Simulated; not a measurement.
# Ge2BaAlNi, PBE: a self-consistent calculation at fixed positions

Program: an electronic-structure code (development build), plane waves with its own PAW datasets. The cell is a crystal's, with a point defect. It was generated, and needn't be a real material.

## Input

Lengths are in Å, energies in eV and positions fractional. Keys for the starting density, mixing and convergence are left out.

```yaml
crystal:
  lattice:
    - [-0.07513, 4.259634, -0.0052]
    - [4.292341, -0.07513, 0.172014]
    - [1.832127, 2.100609, -6.690383]
  atoms:
    - { symbol: Ge, position: [0.373765, 0.359801, 0.278902] }
    - { symbol: Ge, position: [0.644965, 0.629365, 0.723325] }
    - { symbol: Ba, position: [0.993778, 0.017548, 0.986868] }
    - { symbol: Al, position: [0.745767, 0.233724, 0.498823] }
    - { symbol: Ni, position: [0.249749, 0.747096, 0.501193] }
kpoints:
  mp_grid: { grid: [5, 4, 3], shift: [0.5, 0.5, 0.5] }
magnetization:
  spin_polarized: false
scf:
  occupations: { method: fermi_dirac }
  lower_state_search: "off"
hamiltonian:
  pseudopotentials: { kind: paw }
  xc: pbe
basis:
  ecutwfc: 420
```

## Result

- Free energy: -20918.3655 eV per cell, -4183.6731 eV per atom (its zero depends on the PAW datasets)
- Energy extrapolated to zero smearing: -20918.3183 eV per cell
- Valence electrons: 59
- k-points at the start of the run: 30
- Spin: not polarised

Electrons near each atom are the smooth valence density's integral over a sphere (radii in Å: Ge 1.40, Ba 1.40, Al 1.40, Ni 1.38). The spheres may overlap, only waves up to 11 Å⁻¹ are summed, and the values aren't ionic charges.

| Atom | Electrons |
|---|---|
| Ge 1 | 12.89 |
| Ge 2 | 12.92 |
| Ba 3 | 7.32 |
| Al 4 | 2.02 |
| Ni 5 | 17.38 |

Long-wave Fourier components of the smooth valence density, as its integral over the cell times exp(-iG·r), in electrons:

| h k l | d, Å | Re | Im |
|---|---|---|---|
| 0 0 1 | 6.757 | -15.9 | 0.79 |
| 0 1 0 | 4.178 | -9.80 | 13.1 |
| 1 0 1 | 4.061 | -8.70 | 15.7 |
| 1 0 0 | 4.061 | -9.53 | -13.0 |
| 0 1 1 | 3.989 | -8.71 | -14.6 |
| 0 0 2 | 3.379 | -0.32 | 0.76 |
| 0 1 -1 | 3.236 | 21.3 | -13.5 |
| 1 0 2 | 3.095 | 20.5 | -13.8 |
| 1 0 -1 | 3.094 | 20.2 | 12.2 |
| 1 -1 0 | 3.073 | 8.78 | -1.04 |
| 0 1 2 | 2.985 | 20.2 | 13.6 |
| 1 1 1 | 2.967 | 8.55 | -0.81 |
| 1 -1 1 | 2.861 | 13.6 | 0.69 |
| 1 1 0 | 2.774 | 14.0 | 0.16 |

This state isn't known to be the ground state.
